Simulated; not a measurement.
# Sc6RhPd2, PBE: a self-consistent calculation at fixed positions

Program: an electronic-structure code (development build), plane waves with its own PAW datasets. The cell is a known structure type with other elements put in, then strained and with its atoms displaced. It was generated, and needn't be a real material.

## Input

Lengths are in Å, energies in eV and positions fractional. Keys for the starting density, mixing and convergence are left out.

```yaml
crystal:
  lattice:
    - [3.631203, 6.351333, -0.016303]
    - [-3.700653, 6.39143, 0.005128]
    - [-0.010657, -0.003208, 3.650815]
  atoms:
    - { symbol: Sc, position: [0.238739, 0.753367, 0.995259] }
    - { symbol: Sc, position: [0.75423, 0.995326, 0.99375] }
    - { symbol: Sc, position: [0.998745, 0.240225, 0.007279] }
    - { symbol: Sc, position: [0.609577, 0.390065, 0.511978] }
    - { symbol: Sc, position: [0.398817, 0.993806, 0.49698] }
    - { symbol: Sc, position: [0.993688, 0.602868, 0.504577] }
    - { symbol: Rh, position: [0.999871, 0.002595, 0.494071] }
    - { symbol: Pd, position: [0.327272, 0.336171, 0.002343] }
    - { symbol: Pd, position: [0.666506, 0.664934, 0.002522] }
kpoints:
  mp_grid: { grid: [3, 3, 5], shift: [0.5, 0.0, 0.5] }
magnetization:
  spin_polarized: false
scf:
  occupations: { method: gaussian, width: 0.2402 }
  lower_state_search: "off"
hamiltonian:
  pseudopotentials: { kind: paw }
  xc: pbe
basis:
  ecutwfc: 420
```

## Result

- Free energy: -33168.1907 eV per cell, -3685.3545 eV per atom (its zero depends on the PAW datasets)
- Energy extrapolated to zero smearing: -33167.9800 eV per cell
- Valence electrons: 119
- k-points at the start of the run: 23
- Spin: not polarised

Electrons near each atom are the smooth valence density's integral over a sphere (radii in Å: Sc 1.40, Rh 1.40, Pd 1.40). The spheres may overlap, only waves up to 11 Å⁻¹ are summed, and the values aren't ionic charges.

| Atom | Electrons |
|---|---|
| Sc 1 | 9.81 |
| Sc 2 | 9.81 |
| Sc 3 | 9.85 |
| Sc 4 | 9.54 |
| Sc 5 | 9.54 |
| Sc 6 | 9.55 |
| Rh 7 | 16.68 |
| Pd 8 | 17.36 |
| Pd 9 | 17.39 |

Long-wave Fourier components of the smooth valence density, as its integral over the cell times exp(-iG·r), in electrons:

| h k l | d, Å | Re | Im |
|---|---|---|---|
| 0 1 0 | 6.385 | 3.49 | 0.14 |
| 1 1 0 | 6.371 | 3.30 | -0.49 |
| 1 0 0 | 6.325 | 4.49 | 0.57 |
| 1 2 0 | 3.693 | 22.5 | -2.88 |
| 1 -1 0 | 3.666 | 22.2 | -1.20 |
| 2 1 0 | 3.658 | 23.2 | 2.05 |
| 0 0 1 | 3.651 | 14.5 | -0.08 |
| 0 2 0 | 3.192 | 2.70 | 0.23 |
| 2 2 0 | 3.186 | 2.98 | -0.77 |
| 0 1 1 | 3.175 | -13.1 | -0.24 |
| 1 1 -1 | 3.170 | -11.7 | 0.31 |
| 1 0 -1 | 3.170 | -11.5 | -0.08 |
| 1 1 1 | 3.165 | -13.2 | 1.05 |
| 0 1 -1 | 3.164 | -12.5 | 1.04 |

This state isn't known to be the ground state.
